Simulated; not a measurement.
# Se4Lu, B3LYP: a self-consistent calculation at fixed positions

Program: an electronic-structure code (development build), plane waves with its own PAW datasets. The cell is a known structure type with other elements put in, at an estimated volume. It was generated, and needn't be a real material.

## Input

Lengths are in Å, energies in eV and positions fractional. Keys for the starting density, mixing and convergence are left out.

```yaml
crystal:
  lattice:
    - [0.0, 0.0, 4.44215]
    - [3.562608, -3.562608, 2.221075]
    - [3.562608, 3.562608, -2.221075]
  atoms:
    - { symbol: Se, position: [0.4, 0.8, 0.6] }
    - { symbol: Se, position: [0.2, 0.4, 0.8] }
    - { symbol: Se, position: [0.6, 0.2, 0.4] }
    - { symbol: Se, position: [0.8, 0.6, 0.2] }
    - { symbol: Lu, position: [0.0, 0.0, 0.0] }
kpoints:
  mp_grid: { grid: [3, 2, 2], shift: [0, 0, 0] }
magnetization:
  spin_polarized: false
scf:
  occupations: { method: fermi_dirac, width: 0.0258 }
hamiltonian:
  pseudopotentials: { kind: paw }
  xc: b3lyp
basis:
  ecutwfc: 420
```

## Result

The hybrid ran on the mesh above. Its free energy and density were then corrected to a 5×4×4 mesh, by adding the change that a BLYP run showed between the two meshes.

- Free energy: -36661.8309 eV per cell, -7332.3662 eV per atom (its zero depends on the PAW datasets)
- Valence electrons: 89
- k-points at the start of the run: 8
- Spin: not polarised

Electrons near each atom are the smooth valence density's integral over a sphere (radii in Å: Se 1.40, Lu 1.40). The spheres may overlap, only waves up to 11 Å⁻¹ are summed, and the values aren't ionic charges.

| Atom | Electrons |
|---|---|
| Se 1 | 14.86 |
| Se 2 | 14.86 |
| Se 3 | 14.86 |
| Se 4 | 14.86 |
| Lu 5 | 22.69 |

Long-wave Fourier components of the smooth valence density, as its integral over the cell times exp(-iG·r), in electrons:

| h k l | d, Å | Re | Im |
|---|---|---|---|
| 0 0 1 | 5.038 | 7.46 | 0.00 |
| 0 1 0 | 5.038 | 7.46 | 0.00 |
| 1 1 -1 | 3.770 | 6.80 | 0.00 |
| 1 0 0 | 3.770 | 6.80 | 0.00 |
| 1 0 -1 | 3.770 | 6.81 | 0.00 |
| 1 1 0 | 3.770 | 6.80 | 0.00 |
| 0 1 -1 | 3.563 | 6.64 | 0.00 |
| 0 1 1 | 3.563 | 6.63 | 0.00 |
| 1 0 1 | 2.589 | 54.7 | 0.00 |
| 1 0 -2 | 2.589 | 5.75 | 0.00 |
| 1 1 1 | 2.589 | 5.74 | 0.00 |
| 1 1 -2 | 2.589 | 54.7 | 0.00 |
| 1 2 -1 | 2.589 | 5.73 | 0.00 |
| 1 -1 0 | 2.589 | 5.75 | 0.00 |

This state isn't known to be the ground state.
